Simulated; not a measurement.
# Yb4Ge8Ni4, PBE: a self-consistent calculation at fixed positions

Program: an electronic-structure code (development build), plane waves with its own PAW datasets. The cell is a slab in vacuum. It was generated, and needn't be a real material.

## Input

Lengths are in Å, energies in eV and positions fractional. Keys for the starting density, mixing and convergence are left out.

```yaml
crystal:
  lattice:
    - [9.208314, 0.0, 0.0]
    - [3.891762, 7.52168, 0.0]
    - [0.0, 0.0, 15.799814]
  atoms:
    - { symbol: Yb, position: [0.461524, 0.281027, 0.076768] }
    - { symbol: Yb, position: [0.674377, 0.67094, 0.18139] }
    - { symbol: Yb, position: [0.061265, 0.729283, 0.127249] }
    - { symbol: Yb, position: [0.051103, 0.238301, 0.125811] }
    - { symbol: Ge, position: [0.435136, 0.63089, 0.06926] }
    - { symbol: Ge, position: [0.418501, 0.946394, 0.077354] }
    - { symbol: Ge, position: [0.692205, 0.316347, 0.176959] }
    - { symbol: Ge, position: [0.708493, 0.997941, 0.17338] }
    - { symbol: Ge, position: [0.873992, 0.045155, 0.022794] }
    - { symbol: Ge, position: [0.258784, 0.877998, 0.245512] }
    - { symbol: Ge, position: [0.264591, 0.364765, 0.237485] }
    - { symbol: Ge, position: [0.868059, 0.55553, 0.024732] }
    - { symbol: Ni, position: [0.715188, 0.396337, 0.041438] }
    - { symbol: Ni, position: [0.713783, 0.886086, 0.033711] }
    - { symbol: Ni, position: [0.396141, 0.552597, 0.226125] }
    - { symbol: Ni, position: [0.394533, 0.059218, 0.218633] }
kpoints:
  mp_grid: { grid: [3, 3, 1], shift: [0.0, 0.0, 0.0] }
magnetization:
  spin_polarized: false
scf:
  occupations: { method: fermi_dirac }
  lower_state_search: "off"
hamiltonian:
  pseudopotentials: { kind: paw }
  xc: pbe
basis:
  ecutwfc: 420
```

## Result

- Free energy: -112897.0906 eV per cell, -7056.0682 eV per atom (its zero depends on the PAW datasets)
- Energy extrapolated to zero smearing: -112896.7150 eV per cell
- Valence electrons: 280
- k-points at the start of the run: 5
- Spin: not polarised

Electrons near each atom are the smooth valence density's integral over a sphere (radii in Å: Yb 1.40, Ge 1.40, Ni 1.38). The spheres may overlap, only waves up to 11 Å⁻¹ are summed, and the values aren't ionic charges.

| Atom | Electrons |
|---|---|
| Yb 1 | 22.09 |
| Yb 2 | 22.05 |
| Yb 3 | 21.96 |
| Yb 4 | 21.97 |
| Ge 5 | 12.90 |
| Ge 6 | 12.91 |
| Ge 7 | 13.01 |
| Ge 8 | 12.91 |
| Ge 9 | 12.76 |
| Ge 10 | 12.72 |
| Ge 11 | 12.84 |
| Ge 12 | 12.86 |
| Ni 13 | 17.68 |
| Ni 14 | 17.58 |
| Ni 15 | 17.49 |
| Ni 16 | 17.60 |

Long-wave Fourier components of the smooth valence density, as the integral over the cell of the density times exp(-iG·r), in electrons:

| h k l | d, Å | Re | Im |
|---|---|---|---|
| 0 0 1 | 15.800 | 170 | -178 |
| 1 0 0 | 8.178 | -40.4 | 17.9 |
| 0 0 2 | 7.900 | -4.97 | -160 |
| 0 1 0 | 7.522 | -4.78 | -0.05 |
| 1 1 0 | 7.519 | -2.09 | 0.04 |
| 1 0 1 | 7.263 | -27.5 | 74.4 |
| 1 0 -1 | 7.263 | 1.47 | 5.15 |
| 0 1 1 | 6.791 | -0.94 | 0.97 |
| 0 1 -1 | 6.791 | -4.03 | -7.11 |
| 1 1 1 | 6.790 | -4.06 | 5.72 |
| 1 1 -1 | 6.790 | 1.97 | 1.27 |
| 1 0 2 | 5.682 | 37.5 | 70.1 |
| 1 0 -2 | 5.682 | 4.90 | 38.3 |
| 0 1 2 | 5.447 | -1.94 | -2.17 |

This state isn't known to be the ground state. Spin polarisation was switched off, and a magnetic state may lie much lower.
